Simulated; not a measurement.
# AgNiO3, HSE06: a self-consistent calculation at fixed positions

Program: an electronic-structure code (development build), plane waves with its own PAW datasets. The cell is a known structure type with other elements put in, at an estimated volume. It was generated, and needn't be a real material.

## Input

Lengths are in Å, energies in eV and positions fractional. Keys for the starting density, mixing and convergence are left out.

```yaml
crystal:
  lattice:
    - [3.60321711, 0.0, 0.0]
    - [0.00968775, 3.60320806, 0.0]
    - [0.00968775, 0.0096606, 3.60318996]
  atoms:
    - { symbol: Ag, position: [0.0, 0.0, 0.0] }
    - { symbol: Ni, position: [0.4864, 0.4864, 0.4864], spin: 2.0 }
    - { symbol: O, position: [0.5093, 0.5093, 0.0181] }
    - { symbol: O, position: [0.0181, 0.5093, 0.5093] }
    - { symbol: O, position: [0.5093, 0.0181, 0.5093] }
kpoints:
  mp_grid: { grid: [5, 5, 5], shift: [0, 0, 0] }
magnetization:
  spin_polarized: true
scf:
  occupations: { method: fermi_dirac }
hamiltonian:
  pseudopotentials: { kind: paw }
  xc: hse06
basis:
  ecutwfc: 420
```

## Result

- Free energy: -15124.3070 eV per cell, -3024.8614 eV per atom (its zero depends on the PAW datasets)
- Energy extrapolated to zero smearing: -15124.2888 eV per cell
- Valence electrons: 55
- k-points at the start of the run: 19
- Spin: collinear
- Total spin moment of the cell: about -1.0 μB

Electrons near each atom are the smooth valence density's integral over a sphere (radii in Å: Ag 1.40, Ni 1.38, O 0.95). The spheres may overlap, only waves up to 11 Å⁻¹ are summed, and the values aren't ionic charges. The spin moments are the program's own, from other spheres that don't overlap.

| Atom | Electrons | Spin moment, μB |
|---|---|---|
| Ag 1 | 17.93 | -0.26 |
| Ni 2 | 20.08 | 0.66 |
| O 3 | 5.72 | -0.39 |
| O 4 | 5.68 | -0.47 |
| O 5 | 5.68 | -0.47 |

Long-wave Fourier components of the smooth valence density, as its integral over the cell times exp(-iG·r), in electrons:

| h k l | d, Å | Re | Im |
|---|---|---|---|
| 0 0 1 | 3.603 | -5.07 | -1.21 |
| 0 1 0 | 3.603 | -5.05 | -1.21 |
| 1 0 0 | 3.603 | -5.05 | -1.21 |
| 0 1 1 | 2.551 | 19.3 | 3.01 |
| 1 0 1 | 2.551 | 19.3 | 3.01 |
| 1 1 0 | 2.551 | 19.5 | 3.00 |
| 0 1 -1 | 2.544 | 19.3 | 0.00 |
| 1 0 -1 | 2.544 | 19.3 | 0.00 |
| 1 -1 0 | 2.544 | 19.5 | 0.00 |
| 1 1 1 | 2.086 | 7.81 | -4.96 |
| 1 1 -1 | 2.078 | 7.62 | -1.66 |
| 1 -1 1 | 2.078 | 7.64 | -1.66 |
| 1 -1 -1 | 2.078 | 7.64 | 1.66 |
| 0 0 2 | 1.802 | 24.4 | 0.42 |

This state isn't known to be the ground state.
